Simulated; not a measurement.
# Ga4Se8Cd2, PBE: a self-consistent calculation at fixed positions

Program: an electronic-structure code (development build), plane waves with its own PAW datasets. The cell is a slab in vacuum. It was generated, and needn't be a real material.

## Input

Lengths are in Å, energies in eV and positions fractional. Keys for the starting density, mixing and convergence are left out.

```yaml
crystal:
  lattice:
    - [5.028496, 0.0, 0.0]
    - [2.496422, -5.722586, 0.0]
    - [0.0, 0.0, 22.311193]
  atoms:
    - { symbol: Ga, position: [0.236778, 0.53252, 0.020477] }
    - { symbol: Ga, position: [0.04016, 0.958214, 0.23626] }
    - { symbol: Se, position: [0.716957, 0.007334, 0.150778] }
    - { symbol: Se, position: [0.519686, 0.419398, 0.368851] }
    - { symbol: Se, position: [0.462964, 0.649685, 0.19218] }
    - { symbol: Se, position: [0.26085, 0.068853, 0.408902] }
    - { symbol: Se, position: [0.400395, 0.805885, 0.057594] }
    - { symbol: Se, position: [0.200974, 0.222575, 0.270959] }
    - { symbol: Se, position: [0.987758, 0.495368, 0.108102] }
    - { symbol: Se, position: [0.805961, 0.900064, 0.319013] }
    - { symbol: Ga, position: [0.332062, 0.357723, 0.180441] }
    - { symbol: Ga, position: [0.142544, 0.759961, 0.396969] }
    - { symbol: Cd, position: [0.929966, 0.141982, 0.073771] }
    - { symbol: Cd, position: [0.748559, 0.549899, 0.286655] }
kpoints:
  mp_grid: { grid: [4, 3, 1], shift: [0.5, 0.5, 0.0] }
magnetization:
  spin_polarized: false
scf:
  occupations: { method: fermi_dirac }
  lower_state_search: "off"
hamiltonian:
  pseudopotentials: { kind: paw }
  xc: pbe
basis:
  ecutwfc: 420
```

## Result

- Free energy: -75392.7964 eV per cell, -5385.1997 eV per atom (its zero depends on the PAW datasets)
- Energy extrapolated to zero smearing: -75392.6793 eV per cell
- Valence electrons: 220
- k-points at the start of the run: 6
- Spin: not polarised

Electrons near each atom are the smooth valence density's integral over a sphere (radii in Å: Ga 1.40, Se 1.40, Cd 1.40). The spheres may overlap, only waves up to 11 Å⁻¹ are summed, and the values aren't ionic charges.

| Atom | Electrons |
|---|---|
| Ga 1 | 11.95 |
| Ga 2 | 12.43 |
| Se 3 | 15.27 |
| Se 4 | 15.05 |
| Se 5 | 15.33 |
| Se 6 | 14.91 |
| Se 7 | 15.08 |
| Se 8 | 15.29 |
| Se 9 | 15.26 |
| Se 10 | 15.26 |
| Ga 11 | 12.61 |
| Ga 12 | 12.25 |
| Cd 13 | 18.97 |
| Cd 14 | 19.14 |

Long-wave Fourier components of the smooth valence density, as its integral over the cell times exp(-iG·r), in electrons:

| h k l | d, Å | Re | Im |
|---|---|---|---|
| 0 0 1 | 22.311 | 31.4 | -156 |
| 0 0 2 | 11.156 | -31.9 | -14.7 |
| 0 0 3 | 7.437 | 22.6 | -35.2 |
| 0 1 0 | 5.723 | -1.35 | 4.76 |
| 0 0 4 | 5.578 | -19.4 | -25.2 |
| 0 1 1 | 5.543 | -7.45 | 0.86 |
| 0 1 -1 | 5.543 | -10.0 | -0.46 |
| 0 1 2 | 5.092 | -1.33 | 5.03 |
| 0 1 -2 | 5.092 | 8.51 | 0.38 |
| 1 0 0 | 4.609 | 8.62 | -16.6 |
| 1 1 0 | 4.598 | 15.7 | -5.98 |
| 0 1 3 | 4.535 | -7.79 | -2.01 |
| 0 1 -3 | 4.535 | -7.33 | 18.2 |
| 1 0 1 | 4.514 | 8.66 | -3.68 |

This state isn't known to be the ground state.
